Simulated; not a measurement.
# MgW, PBE with spin-orbit coupling: a self-consistent calculation at fixed positions

Program: an electronic-structure code (development build), plane waves with its own PAW datasets. The cell is a known structure type with other elements put in, at an estimated volume. It was generated, and needn't be a real material.

## Input

Lengths are in Å, energies in eV and positions fractional. Keys for the starting density, mixing and convergence are left out.

```yaml
crystal:
  lattice:
    - [3.456769, 0.0, 0.0]
    - [0.0, 3.456769, 0.0]
    - [0.0, 0.0, 3.456769]
  atoms:
    - { symbol: Mg, position: [0.0, 0.0, 0.0] }
    - { symbol: W, position: [0.5, 0.5, 0.5] }
kpoints:
  mp_grid: { grid: [5, 5, 5], shift: [0.5, 0.5, 0.5] }
magnetization:
  noncollinear: true
  spin_orbit: true
scf:
  occupations: { method: fermi_dirac }
hamiltonian:
  pseudopotentials: { kind: paw_fr }
  xc: pbe
basis:
  ecutwfc: 420
```

## Result

- Free energy: -12330.7511 eV per cell, -6165.3755 eV per atom (its zero depends on the PAW datasets)
- Energy extrapolated to zero smearing: -12330.7048 eV per cell
- Valence electrons: 24
- k-points at the start of the run: 10
- Spin: spinor wavefunctions, with every site's spin moment under 0.01 μB

Electrons near each atom are the smooth valence density's integral over a sphere (radii in Å: Mg 1.40, W 1.40). The spheres may overlap, only waves up to 11 Å⁻¹ are summed, and the values aren't ionic charges.

| Atom | Electrons |
|---|---|
| Mg 1 | 9.09 |
| W 2 | 11.96 |

Long-wave Fourier components of the smooth valence density, as its integral over the cell times exp(-iG·r), in electrons:

| h k l | d, Å | Re | Im |
|---|---|---|---|
| 0 0 1 | 3.457 | -0.83 | 0.00 |
| 0 1 0 | 3.457 | -0.83 | 0.00 |
| 1 0 0 | 3.457 | -0.83 | 0.00 |
| 0 1 1 | 2.444 | 11.9 | 0.00 |
| 0 1 -1 | 2.444 | 11.9 | 0.00 |
| 1 0 1 | 2.444 | 11.9 | 0.00 |
| 1 0 -1 | 2.444 | 11.9 | 0.00 |
| 1 1 0 | 2.444 | 11.9 | 0.00 |
| 1 -1 0 | 2.444 | 11.9 | 0.00 |
| 1 1 1 | 1.996 | 1.85 | 0.00 |
| 1 1 -1 | 1.996 | 1.85 | 0.00 |
| 1 -1 1 | 1.996 | 1.85 | 0.00 |
| 1 -1 -1 | 1.996 | 1.85 | 0.00 |
| 0 0 2 | 1.728 | 8.17 | 0.00 |

This state isn't known to be the ground state.
